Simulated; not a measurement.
# CmAs, PBE: a self-consistent calculation at fixed positions

Program: an electronic-structure code (development build), plane waves with its own PAW datasets. The cell matches entry 1008976 of the Crystallography Open Database, at 1.028 times its volume per atom.

## Input

Lengths are in Å, energies in eV and positions fractional. Keys for the starting density, mixing and convergence are left out.

```yaml
crystal:
  lattice:
    - [0.0, 2.977978, 2.977978]
    - [2.977978, 0.0, 2.977978]
    - [2.977978, 2.977978, 0.0]
  atoms:
    - { symbol: Cm, position: [0.5, 0.5, 0.5] }
    - { symbol: As, position: [0.0, 0.0, 0.0] }
kpoints:
  mp_grid: { grid: [5, 5, 5], shift: [0.0, 0.0, 0.0] }
magnetization:
  spin_polarized: false
scf:
  occupations: { method: fermi_dirac }
  lower_state_search: "off"
hamiltonian:
  pseudopotentials: { kind: paw }
  xc: pbe
basis:
  ecutwfc: 420
```

## Result

- Free energy: -21048.3709 eV per cell, -10524.1855 eV per atom (its zero depends on the PAW datasets)
- Energy extrapolated to zero smearing: -21048.0200 eV per cell
- Valence electrons: 33
- k-points at the start of the run: 10
- Spin: not polarised

Electrons near each atom are the smooth valence density's integral over a sphere (radii in Å: Cm 1.40, As 1.40). The spheres may overlap, only waves up to 11 Å⁻¹ are summed, and the values aren't ionic charges.

| Atom | Electrons |
|---|---|
| Cm 1 | 15.41 |
| As 2 | 14.17 |

Long-wave Fourier components of the smooth valence density, as its integral over the cell times exp(-iG·r), in electrons:

| h k l | d, Å | Re | Im |
|---|---|---|---|
| 0 0 1 | 3.439 | 0.09 | 0.00 |
| 0 1 0 | 3.439 | 0.09 | 0.00 |
| 1 0 0 | 3.439 | 0.09 | 0.00 |
| 1 1 1 | 3.439 | 0.09 | 0.00 |
| 0 1 1 | 2.978 | 19.5 | 0.00 |
| 1 0 1 | 2.978 | 19.5 | 0.00 |
| 1 1 0 | 2.978 | 19.5 | 0.00 |
| 0 1 -1 | 2.106 | 13.5 | 0.00 |
| 1 0 -1 | 2.106 | 13.5 | 0.00 |
| 1 1 2 | 2.106 | 13.5 | 0.00 |
| 1 2 1 | 2.106 | 13.5 | 0.00 |
| 1 -1 0 | 2.106 | 13.5 | 0.00 |
| 2 1 1 | 2.106 | 13.5 | 0.00 |
| 0 1 2 | 1.796 | 1.86 | 0.00 |

This state isn't known to be the ground state.
